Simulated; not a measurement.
# Ni2TbBr2, PBE: a self-consistent calculation at fixed positions

Program: an electronic-structure code (development build), plane waves with its own PAW datasets. The cell is a known structure type with other elements put in, at an estimated volume. It was generated, and needn't be a real material.

## Input

Lengths are in Å, energies in eV and positions fractional. Keys for the starting density, mixing and convergence are left out.

```yaml
crystal:
  lattice:
    - [0.0, 4.285724, 0.0]
    - [4.285724, 0.0, 0.0]
    - [2.142862, 2.142862, -5.184227]
  atoms:
    - { symbol: Ni, position: [0.75, 0.25, 0.5] }
    - { symbol: Ni, position: [0.25, 0.75, 0.5] }
    - { symbol: Tb, position: [0.0, 0.0, 0.0] }
    - { symbol: Br, position: [0.376, 0.376, 0.248] }
    - { symbol: Br, position: [0.624, 0.624, 0.752] }
kpoints:
  mp_grid: { grid: [5, 5, 4], shift: [0.0, 0.0, 0.0] }
magnetization:
  spin_polarized: false
scf:
  occupations: { method: fermi_dirac }
  lower_state_search: "off"
hamiltonian:
  pseudopotentials: { kind: paw }
  xc: pbe
basis:
  ecutwfc: 420
```

## Result

- Free energy: -27184.3209 eV per cell, -5436.8642 eV per atom (its zero depends on the PAW datasets)
- Energy extrapolated to zero smearing: -27183.8574 eV per cell
- Valence electrons: 69
- k-points at the start of the run: 33
- Spin: not polarised

Electrons near each atom are the smooth valence density's integral over a sphere (radii in Å: Ni 1.38, Tb 1.40, Br 1.40). The spheres may overlap, only waves up to 11 Å⁻¹ are summed, and the values aren't ionic charges.

| Atom | Electrons |
|---|---|
| Ni 1 | 17.55 |
| Ni 2 | 17.55 |
| Tb 3 | 16.84 |
| Br 4 | 6.31 |
| Br 5 | 6.31 |

Long-wave Fourier components of the smooth valence density, as its integral over the cell times exp(-iG·r), in electrons:

| h k l | d, Å | Re | Im |
|---|---|---|---|
| 0 0 1 | 5.184 | -16.8 | 0.00 |
| 0 1 0 | 3.961 | 8.04 | 0.00 |
| 0 1 1 | 3.961 | 8.05 | 0.00 |
| 1 0 0 | 3.961 | 8.04 | 0.00 |
| 1 0 1 | 3.961 | 8.05 | 0.00 |
| 1 1 1 | 3.030 | -9.98 | 0.00 |
| 1 -1 0 | 3.030 | -9.98 | 0.00 |
| 0 1 2 | 2.690 | 13.7 | 0.00 |
| 0 1 -1 | 2.690 | 13.7 | 0.00 |
| 1 0 2 | 2.690 | 13.7 | 0.00 |
| 1 0 -1 | 2.690 | 13.7 | 0.00 |
| 1 1 0 | 2.616 | 36.0 | 0.00 |
| 1 1 2 | 2.616 | 36.0 | 0.00 |
| 1 -1 1 | 2.616 | 36.0 | 0.00 |

This state isn't known to be the ground state.
